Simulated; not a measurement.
# Pt3Ce3Mg3, PBE: a self-consistent calculation at fixed positions

Program: an electronic-structure code (development build), plane waves with its own PAW datasets. The cell matches entry 1534567 of the Crystallography Open Database, at 1.020 times its volume per atom.

## Input

Lengths are in Å, energies in eV and positions fractional. Keys for the starting density, mixing and convergence are left out.

```yaml
crystal:
  lattice:
    - [7.59920057, 0.0, 0.0]
    - [-3.79960028, 6.58110577, 0.0]
    - [0.0, 0.0, 4.16505679]
  atoms:
    - { symbol: Pt, position: [0.0, 0.0, 0.0] }
    - { symbol: Ce, position: [0.41444, 0.0, 0.0] }
    - { symbol: Ce, position: [0.58556, 0.58556, 0.0] }
    - { symbol: Ce, position: [0.0, 0.41444, 0.0] }
    - { symbol: Mg, position: [0.7612, 0.0, 0.5] }
    - { symbol: Mg, position: [0.2388, 0.2388, 0.5] }
    - { symbol: Mg, position: [0.0, 0.7612, 0.5] }
    - { symbol: Pt, position: [0.6667, 0.3333, 0.5] }
    - { symbol: Pt, position: [0.3333, 0.6667, 0.5] }
kpoints:
  mp_grid: { grid: [3, 3, 4], shift: [0.0, 0.0, 0.5] }
magnetization:
  spin_polarized: true
scf:
  occupations: { method: fermi_dirac }
hamiltonian:
  pseudopotentials: { kind: paw }
  xc: pbe
basis:
  ecutwfc: 420
```

## Result

- Free energy: -63074.9677 eV per cell, -7008.3297 eV per atom (its zero depends on the PAW datasets)
- Energy extrapolated to zero smearing: -63074.6147 eV per cell
- Valence electrons: 120
- k-points at the start of the run: 8
- Spin: collinear
- Total spin moment of the cell: about 2.6 μB

Electrons near each atom are the smooth valence density's integral over a sphere (radii in Å: Pt 1.40, Ce 1.40, Mg 1.40). The spheres may overlap, only waves up to 11 Å⁻¹ are summed, and the values aren't ionic charges. The spin moments are the program's own, from other spheres that don't overlap.

| Atom | Electrons | Spin moment, μB |
|---|---|---|
| Pt 1 | 17.00 | 0.00 |
| Ce 2 | 9.32 | 0.71 |
| Ce 3 | 9.32 | 0.71 |
| Ce 4 | 9.32 | 0.71 |
| Mg 5 | 9.05 | 0.01 |
| Mg 6 | 9.05 | 0.01 |
| Mg 7 | 9.05 | 0.01 |
| Pt 8 | 16.96 | -0.01 |
| Pt 9 | 16.96 | -0.01 |

Long-wave Fourier components of the smooth valence density, as its integral over the cell times exp(-iG·r), in electrons:

| h k l | d, Å | Re | Im |
|---|---|---|---|
| 1 0 0 | 6.581 | 3.52 | 0.00 |
| 0 1 0 | 6.581 | 3.52 | 0.00 |
| 1 -1 0 | 6.581 | 3.50 | 0.00 |
| 0 0 1 | 4.165 | -17.0 | 0.00 |
| 1 1 0 | 3.800 | 24.6 | 2.44 |
| 2 -1 0 | 3.800 | 24.6 | -2.44 |
| 1 -2 0 | 3.800 | 24.6 | 2.44 |
| 1 0 1 | 3.519 | 12.1 | 0.00 |
| 1 0 -1 | 3.519 | 12.1 | 0.00 |
| 0 1 1 | 3.519 | 12.1 | 0.00 |
| 0 1 -1 | 3.519 | 12.1 | 0.00 |
| 1 -1 1 | 3.519 | 12.1 | 0.00 |
| 1 -1 -1 | 3.519 | 12.1 | 0.00 |
| 2 0 0 | 3.291 | 3.08 | 0.00 |

This state isn't known to be the ground state. An open f shell has many self-consistent states, and a run often ends in a higher one.
